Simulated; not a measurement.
# Os6Cl10, PBE: a self-consistent calculation at fixed positions

Program: an electronic-structure code (development build), plane waves with its own PAW datasets. The cell is a known structure type with other elements put in, then strained and with its atoms displaced. It was generated, and needn't be a real material.

## Input

Lengths are in Å, energies in eV and positions fractional. Keys for the starting density, mixing and convergence are left out.

```yaml
crystal:
  lattice:
    - [0.051783, 0.012123, 5.789336]
    - [5.663256, -5.592274, 2.932763]
    - [5.515689, 5.496489, -2.833285]
  atoms:
    - { symbol: Os, position: [0.657641, 0.497222, 0.81832] }
    - { symbol: Os, position: [0.157663, 0.184876, 0.51273] }
    - { symbol: Os, position: [0.375225, 0.492539, 0.189946] }
    - { symbol: Os, position: [0.853283, 0.830584, 0.49752] }
    - { symbol: Os, position: [0.223617, 0.010436, 0.006668] }
    - { symbol: Os, position: [0.773448, 0.984204, 0.015095] }
    - { symbol: Cl, position: [0.222938, 0.857493, 0.295858] }
    - { symbol: Cl, position: [0.070876, 0.716873, 0.857848] }
    - { symbol: Cl, position: [0.752185, 0.129777, 0.679053] }
    - { symbol: Cl, position: [0.913406, 0.323746, 0.140546] }
    - { symbol: Cl, position: [0.283743, 0.284847, 0.843083] }
    - { symbol: Cl, position: [0.408818, 0.862789, 0.704026] }
    - { symbol: Cl, position: [0.736292, 0.688932, 0.137304] }
    - { symbol: Cl, position: [0.598415, 0.131112, 0.299874] }
    - { symbol: Cl, position: [0.761533, 0.509926, 0.495689] }
    - { symbol: Cl, position: [0.269884, 0.499025, 0.502423] }
kpoints:
  mp_grid: { grid: [4, 3, 3], shift: [0.5, 0.5, 0.0] }
magnetization:
  spin_polarized: false
scf:
  occupations: { method: fermi_dirac }
  lower_state_search: "off"
hamiltonian:
  pseudopotentials: { kind: paw }
  xc: pbe
basis:
  ecutwfc: 420
```

## Result

- Free energy: -79073.6753 eV per cell, -4942.1047 eV per atom (its zero depends on the PAW datasets)
- Energy extrapolated to zero smearing: -79073.0701 eV per cell
- Valence electrons: 166
- k-points at the start of the run: 18
- Spin: not polarised

Electrons near each atom are the smooth valence density's integral over a sphere (radii in Å: Os 1.40, Cl 1.28). The spheres may overlap, only waves up to 11 Å⁻¹ are summed, and the values aren't ionic charges.

| Atom | Electrons |
|---|---|
| Os 1 | 14.08 |
| Os 2 | 14.09 |
| Os 3 | 14.08 |
| Os 4 | 14.09 |
| Os 5 | 14.18 |
| Os 6 | 14.20 |
| Cl 7 | 6.04 |
| Cl 8 | 6.04 |
| Cl 9 | 6.05 |
| Cl 10 | 6.05 |
| Cl 11 | 6.05 |
| Cl 12 | 6.04 |
| Cl 13 | 6.05 |
| Cl 14 | 6.05 |
| Cl 15 | 6.07 |
| Cl 16 | 6.07 |

Long-wave Fourier components of the smooth valence density, as its integral over the cell times exp(-iG·r), in electrons:

| h k l | d, Å | Re | Im |
|---|---|---|---|
| 0 1 0 | 7.944 | 8.98 | 0.01 |
| 0 0 1 | 7.809 | 6.06 | -1.18 |
| 0 1 1 | 5.588 | 7.45 | 2.04 |
| 0 1 -1 | 5.550 | 5.14 | 1.05 |
| 1 1 0 | 5.178 | 4.81 | 0.65 |
| 1 0 0 | 5.142 | 2.35 | 2.11 |
| 1 1 -1 | 5.123 | 0.65 | -0.64 |
| 1 0 -1 | 5.103 | -1.31 | 0.70 |
| 0 2 0 | 3.972 | 23.2 | 3.49 |
| 0 0 2 | 3.904 | 19.1 | -4.81 |
| 1 2 0 | 3.822 | -22.9 | 7.22 |
| 1 1 1 | 3.799 | 22.0 | -5.29 |
| 1 2 -1 | 3.794 | 20.2 | -1.21 |
| 1 -1 0 | 3.779 | 28.6 | -3.90 |

This state isn't known to be the ground state.
